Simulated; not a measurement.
# RbAlF4, PBE0: a self-consistent calculation at fixed positions

Program: an electronic-structure code (development build), plane waves with its own PAW datasets. The cell matches entry 1000453 of the Crystallography Open Database, at 0.970 times its volume per atom.

## Input

Lengths are in Å, energies in eV and positions fractional. Keys for the starting density, mixing and convergence are left out.

```yaml
crystal:
  lattice:
    - [3.622041, 0.0, 0.0]
    - [0.0, 3.622041, 0.0]
    - [0.0, 0.0, 6.243085]
  atoms:
    - { symbol: Rb, position: [0.5, 0.5, 0.5] }
    - { symbol: Al, position: [0.0, 0.0, 0.0] }
    - { symbol: F, position: [0.5, 0.0, 0.0] }
    - { symbol: F, position: [0.0, 0.5, 0.0] }
    - { symbol: F, position: [0.0, 0.0, 0.277] }
    - { symbol: F, position: [0.0, 0.0, 0.723] }
kpoints:
  mp_grid: { grid: [3, 3, 2], shift: [0, 0, 0] }
magnetization:
  spin_polarized: false
scf:
  occupations: { method: fermi_dirac }
hamiltonian:
  pseudopotentials: { kind: paw }
  xc: pbe0
basis:
  ecutwfc: 420
```

## Result

The hybrid ran on the mesh above. Its free energy and density were then corrected to a 5×5×3 mesh, by adding the change that a PBE run showed between the two meshes.

- Free energy: -7050.0971 eV per cell, -1175.0162 eV per atom (its zero depends on the PAW datasets)
- Valence electrons: 40
- k-points at the start of the run: 6
- Spin: not polarised

Electrons near each atom are the smooth valence density's integral over a sphere (radii in Å: Rb 1.40, Al 1.40, F 0.96). The spheres may overlap, only waves up to 11 Å⁻¹ are summed, and the values aren't ionic charges.

| Atom | Electrons |
|---|---|
| Rb 1 | 7.46 |
| Al 2 | 5.13 |
| F 3 | 6.86 |
| F 4 | 6.86 |
| F 5 | 6.82 |
| F 6 | 6.82 |

Long-wave Fourier components of the smooth valence density, as its integral over the cell times exp(-iG·r), in electrons:

| h k l | d, Å | Re | Im |
|---|---|---|---|
| 0 0 1 | 6.243 | 5.74 | 0.00 |
| 0 1 0 | 3.622 | 7.70 | 0.00 |
| 1 0 0 | 3.622 | 7.70 | 0.00 |
| 0 1 1 | 3.133 | 2.94 | 0.00 |
| 0 1 -1 | 3.133 | 2.94 | 0.00 |
| 1 0 1 | 3.133 | 2.94 | 0.00 |
| 1 0 -1 | 3.133 | 2.94 | 0.00 |
| 0 0 2 | 3.122 | 5.38 | 0.00 |
| 1 1 0 | 2.561 | 3.49 | 0.00 |
| 1 -1 0 | 2.561 | 3.49 | 0.00 |
| 1 1 1 | 2.369 | -13.8 | 0.00 |
| 1 1 -1 | 2.369 | -13.8 | 0.00 |
| 1 -1 1 | 2.369 | -13.8 | 0.00 |
| 1 -1 -1 | 2.369 | -13.8 | 0.00 |

This state isn't known to be the ground state.
